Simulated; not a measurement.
# FeI2, PBE: a self-consistent calculation at fixed positions

Program: an electronic-structure code (development build), plane waves with its own PAW datasets. The cell is strained, with displaced atoms. It was generated, and needn't be a real material.

## Input

Lengths are in Å, energies in eV and positions fractional. Keys for the starting density, mixing and convergence are left out.

```yaml
crystal:
  lattice:
    - [2.086064, 3.595619, -0.086005]
    - [-1.957711, 3.521515, -0.124604]
    - [0.064492, -0.203161, 7.069912]
  atoms:
    - { symbol: Fe, position: [0.008605, 0.017251, 0.009369] }
    - { symbol: I, position: [0.29816, 0.391524, 0.268003] }
    - { symbol: I, position: [0.711187, 0.682588, 0.741049] }
kpoints:
  mp_grid: { grid: [5, 5, 3], shift: [0.0, 0.5, 0.0] }
magnetization:
  spin_polarized: false
scf:
  occupations: { method: fermi_dirac }
  lower_state_search: "off"
hamiltonian:
  pseudopotentials: { kind: paw }
  xc: pbe
basis:
  ecutwfc: 420
```

## Result

- Free energy: -19504.5986 eV per cell, -6501.5329 eV per atom (its zero depends on the PAW datasets)
- Energy extrapolated to zero smearing: -19504.4813 eV per cell
- Valence electrons: 50
- k-points at the start of the run: 38
- Spin: not polarised

Electrons near each atom are the smooth valence density's integral over a sphere (radii in Å: Fe 1.40, I 1.40). The spheres may overlap, only waves up to 11 Å⁻¹ are summed, and the values aren't ionic charges.

| Atom | Electrons |
|---|---|
| Fe 1 | 14.95 |
| I 2 | 15.00 |
| I 3 | 15.00 |

Long-wave Fourier components of the smooth valence density, as its integral over the cell times exp(-iG·r), in electrons:

| h k l | d, Å | Re | Im |
|---|---|---|---|
| 0 0 1 | 7.060 | 12.3 | -0.79 |
| 1 0 0 | 3.570 | 6.18 | -0.49 |
| 1 1 0 | 3.552 | -1.08 | 1.57 |
| 0 0 2 | 3.530 | -10.3 | -0.18 |
| 0 1 0 | 3.458 | -1.23 | 1.86 |
| 1 1 -1 | 3.251 | -3.89 | 2.53 |
| 1 0 -1 | 3.201 | 32.6 | 0.04 |
| 1 0 1 | 3.171 | -8.11 | -0.19 |
| 0 1 -1 | 3.163 | 29.0 | -4.16 |
| 1 1 1 | 3.101 | 28.1 | -7.57 |
| 0 1 1 | 3.050 | -3.27 | 2.00 |
| 1 1 -2 | 2.581 | 22.8 | -3.03 |
| 0 1 -2 | 2.529 | 18.1 | -1.28 |
| 1 0 -2 | 2.525 | 12.0 | 0.70 |

This state isn't known to be the ground state.
